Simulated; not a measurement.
# VK3O8C, PBE: a self-consistent calculation at fixed positions

Program: an electronic-structure code (development build), plane waves with its own PAW datasets. The cell is strained, with displaced atoms. It was generated, and needn't be a real material.

## Input

Lengths are in Å, energies in eV and positions fractional. Keys for the starting density, mixing and convergence are left out.

```yaml
crystal:
  lattice:
    - [4.57912674, 4.72899967, -0.00026726]
    - [4.57942271, -4.72928618, 0.00154455]
    - [3.09441342, 0.00081974, -4.78398034]
  atoms:
    - { symbol: V, position: [0.43918117, 0.43067549, 0.75872503] }
    - { symbol: K, position: [0.00705683, 0.00799244, 0.73273504] }
    - { symbol: K, position: [0.75642337, 0.33609636, 0.15195787] }
    - { symbol: K, position: [0.34269352, 0.76175787, 0.14595378] }
    - { symbol: O, position: [0.31786432, 0.30734771, 0.13832565] }
    - { symbol: O, position: [0.65353909, 0.67863166, 0.73634204] }
    - { symbol: O, position: [0.65166314, 0.65745266, 0.32169017] }
    - { symbol: O, position: [0.9168884, 0.92950841, 0.29189325] }
    - { symbol: O, position: [0.43270359, 0.15142086, 0.70734553] }
    - { symbol: O, position: [0.14826412, 0.42888192, 0.71197276] }
    - { symbol: O, position: [0.65203004, 0.22138548, 0.74833916] }
    - { symbol: O, position: [0.23849539, 0.64046272, 0.75227509] }
    - { symbol: C, position: [0.73466485, 0.76662947, 0.43984135] }
kpoints:
  mp_grid: { grid: [3, 3, 4], shift: [0.0, 0.0, 0.0] }
magnetization:
  spin_polarized: false
scf:
  occupations: { method: tetrahedron }
  lower_state_search: "off"
hamiltonian:
  pseudopotentials: { kind: paw }
  xc: pbe
basis:
  ecutwfc: 420
```

## Result

- Free energy: -12316.0052 eV per cell, -947.3850 eV per atom (its zero depends on the PAW datasets)
- Valence electrons: 92
- k-points at the start of the run: 19
- Spin: not polarised

Electrons near each atom are the smooth valence density's integral over a sphere (radii in Å: V 1.40, K 1.40, O 0.95, C 1.06). The spheres may overlap, only waves up to 11 Å⁻¹ are summed, and the values aren't ionic charges.

| Atom | Electrons |
|---|---|
| V 1 | 13.22 |
| K 2 | 7.82 |
| K 3 | 7.85 |
| K 4 | 7.85 |
| O 5 | 5.52 |
| O 6 | 5.76 |
| O 7 | 5.82 |
| O 8 | 5.82 |
| O 9 | 5.51 |
| O 10 | 5.49 |
| O 11 | 5.51 |
| O 12 | 5.52 |
| C 13 | 5.07 |

Long-wave Fourier components of the smooth valence density, as its integral over the cell times exp(-iG·r), in electrons:

| h k l | d, Å | Re | Im |
|---|---|---|---|
| 0 1 0 | 5.968 | -12.4 | -2.13 |
| 1 0 0 | 5.966 | -15.5 | -1.02 |
| 1 0 1 | 4.865 | 8.26 | -14.6 |
| 0 1 1 | 4.864 | 7.52 | -14.0 |
| 0 0 1 | 4.784 | 1.93 | 17.2 |
| 1 -1 0 | 4.729 | 18.4 | 2.09 |
| 1 1 1 | 4.373 | -9.11 | 1.88 |
| 1 1 0 | 3.845 | 13.3 | 9.79 |
| 1 -1 1 | 3.364 | -8.70 | 3.02 |
| 1 -1 -1 | 3.363 | -7.39 | -4.20 |
| 2 0 1 | 3.211 | 6.56 | 21.3 |
| 0 2 1 | 3.211 | 5.78 | 19.3 |
| 0 1 -1 | 3.143 | -12.5 | 1.18 |
| 1 0 -1 | 3.142 | -12.5 | 0.85 |

This state isn't known to be the ground state.
